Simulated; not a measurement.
# Fe2F6, r2SCAN: a self-consistent calculation at fixed positions

Program: an electronic-structure code (development build), plane waves with its own PAW datasets. The cell is a known structure type with other elements put in, at an estimated volume. It was generated, and needn't be a real material.

## Input

Lengths are in Å, energies in eV and positions fractional. Keys for the starting density, mixing and convergence are left out.

```yaml
crystal:
  lattice:
    - [0.0, 3.86278482, 3.86278482]
    - [3.86278482, 0.0, 3.86278482]
    - [3.86278482, 3.86278482, 0.0]
  atoms:
    - { symbol: Fe, position: [0.0, 0.0, 0.0], spin: 5.0 }
    - { symbol: Fe, position: [0.5, 0.5, 0.5], spin: 5.0 }
    - { symbol: F, position: [0.75, 0.25, 0.25] }
    - { symbol: F, position: [0.25, 0.75, 0.75] }
    - { symbol: F, position: [0.25, 0.75, 0.25] }
    - { symbol: F, position: [0.75, 0.25, 0.75] }
    - { symbol: F, position: [0.25, 0.25, 0.75] }
    - { symbol: F, position: [0.75, 0.75, 0.25] }
kpoints:
  mp_grid: { grid: [4, 4, 4], shift: [0.0, 0.0, 0.0] }
magnetization:
  spin_polarized: true
scf:
  occupations: { method: gaussian, width: 0.0456 }
hamiltonian:
  pseudopotentials: { kind: paw }
  xc: r2scan
basis:
  ecutwfc: 500
```

## Result

- Free energy: -13833.8270 eV per cell, -1729.2284 eV per atom (its zero depends on the PAW datasets)
- Energy extrapolated to zero smearing: -13833.8270 eV per cell
- Valence electrons: 74
- k-points at the start of the run: 36 (the crystal's symmetry wasn't imposed)
- Spin: collinear
- Total spin moment of the cell: about 0.0 μB

Electrons near each atom are the smooth valence density's integral over a sphere (radii in Å: Fe 1.40, F 0.96). The spheres may overlap, only waves up to 11 Å⁻¹ are summed, and the values aren't ionic charges. The spin moments are the program's own, from other spheres that don't overlap.

| Atom | Electrons | Spin moment, μB |
|---|---|---|
| Fe 1 | 15.90 | -3.99 |
| Fe 2 | 15.90 | 3.99 |
| F 3 | 6.77 | 0.00 |
| F 4 | 6.77 | 0.00 |
| F 5 | 6.77 | 0.00 |
| F 6 | 6.77 | 0.00 |
| F 7 | 6.77 | 0.00 |
| F 8 | 6.77 | 0.00 |

Long-wave Fourier components of the smooth valence density, as its integral over the cell times exp(-iG·r), in electrons:

| h k l | d, Å | Re | Im |
|---|---|---|---|
| 0 1 1 | 3.863 | 36.8 | 0.00 |
| 1 0 1 | 3.863 | 36.8 | 0.00 |
| 1 1 0 | 3.863 | 36.8 | 0.00 |
| 1 1 2 | 2.731 | 10.5 | 0.00 |
| 1 -1 0 | 2.731 | 10.5 | 0.00 |
| 0 1 -1 | 2.731 | 10.5 | 0.00 |
| 1 0 -1 | 2.731 | 10.5 | 0.00 |
| 1 2 1 | 2.731 | 10.5 | 0.00 |
| 2 1 1 | 2.731 | 10.5 | 0.00 |
| 0 0 2 | 2.230 | -8.41 | 0.00 |
| 0 2 0 | 2.230 | -8.41 | 0.00 |
| 2 0 0 | 2.230 | -8.41 | 0.00 |
| 2 2 2 | 2.230 | -8.41 | 0.00 |
| 0 2 2 | 1.931 | 39.4 | 0.00 |

This state isn't known to be the ground state.
